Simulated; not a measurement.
# La2O2Rh, CAM-B3LYP: a self-consistent calculation at fixed positions

Program: an electronic-structure code (development build), plane waves with its own PAW datasets. The cell is a known structure type with other elements put in, at an estimated volume. It was generated, and needn't be a real material.

## Input

Lengths are in Å, energies in eV and positions fractional. Keys for the starting density, mixing and convergence are left out.

```yaml
crystal:
  lattice:
    - [1.979072, 3.42785, 0.0]
    - [-1.979072, 3.42785, 0.0]
    - [0.0, 0.0, 6.928212]
  atoms:
    - { symbol: La, position: [0.3333, 0.3334, 0.29] }
    - { symbol: La, position: [0.6667, 0.6666, 0.71] }
    - { symbol: O, position: [0.3333, 0.3334, 0.62] }
    - { symbol: O, position: [0.6667, 0.6666, 0.38] }
    - { symbol: Rh, position: [0.0, 0.0, 0.0] }
kpoints:
  mp_grid: { grid: [3, 3, 2], shift: [0, 0, 0] }
magnetization:
  spin_polarized: false
scf:
  occupations: { method: gaussian, width: 0.0556 }
hamiltonian:
  pseudopotentials: { kind: paw }
  xc: cam_b3lyp
basis:
  ecutwfc: 420
```

## Result

The hybrid ran on the mesh above. Its free energy and density were then corrected to a 5×5×3 mesh, by adding the change that a BLYP run showed between the two meshes.

- Free energy: -20112.5094 eV per cell, -4022.5019 eV per atom (its zero depends on the PAW datasets)
- Valence electrons: 51
- k-points at the start of the run: 8
- Spin: not polarised

Electrons near each atom are the smooth valence density's integral over a sphere (radii in Å: La 1.40, O 0.95, Rh 1.40). The spheres may overlap, only waves up to 11 Å⁻¹ are summed, and the values aren't ionic charges.

| Atom | Electrons |
|---|---|
| La 1 | 8.30 |
| La 2 | 8.30 |
| O 3 | 5.80 |
| O 4 | 5.80 |
| Rh 5 | 16.33 |

Long-wave Fourier components of the smooth valence density, as its integral over the cell times exp(-iG·r), in electrons:

| h k l | d, Å | Re | Im |
|---|---|---|---|
| 0 0 1 | 6.928 | 2.87 | 0.00 |
| 0 0 2 | 3.464 | 3.94 | 0.00 |
| 0 1 0 | 3.428 | 2.01 | 0.00 |
| 1 0 0 | 3.428 | 2.04 | 0.00 |
| 1 1 0 | 3.428 | 2.04 | 0.00 |
| 0 1 1 | 3.072 | 14.1 | 0.00 |
| 0 1 -1 | 3.072 | 17.1 | 0.00 |
| 1 0 1 | 3.072 | 14.2 | 0.00 |
| 1 0 -1 | 3.072 | 17.1 | 0.00 |
| 1 1 1 | 3.072 | 17.1 | 0.00 |
| 1 1 -1 | 3.072 | 14.2 | 0.00 |
| 0 1 2 | 2.437 | 6.33 | 0.00 |
| 0 1 -2 | 2.437 | 15.4 | 0.00 |
| 1 0 2 | 2.437 | 6.34 | 0.00 |

This state isn't known to be the ground state.
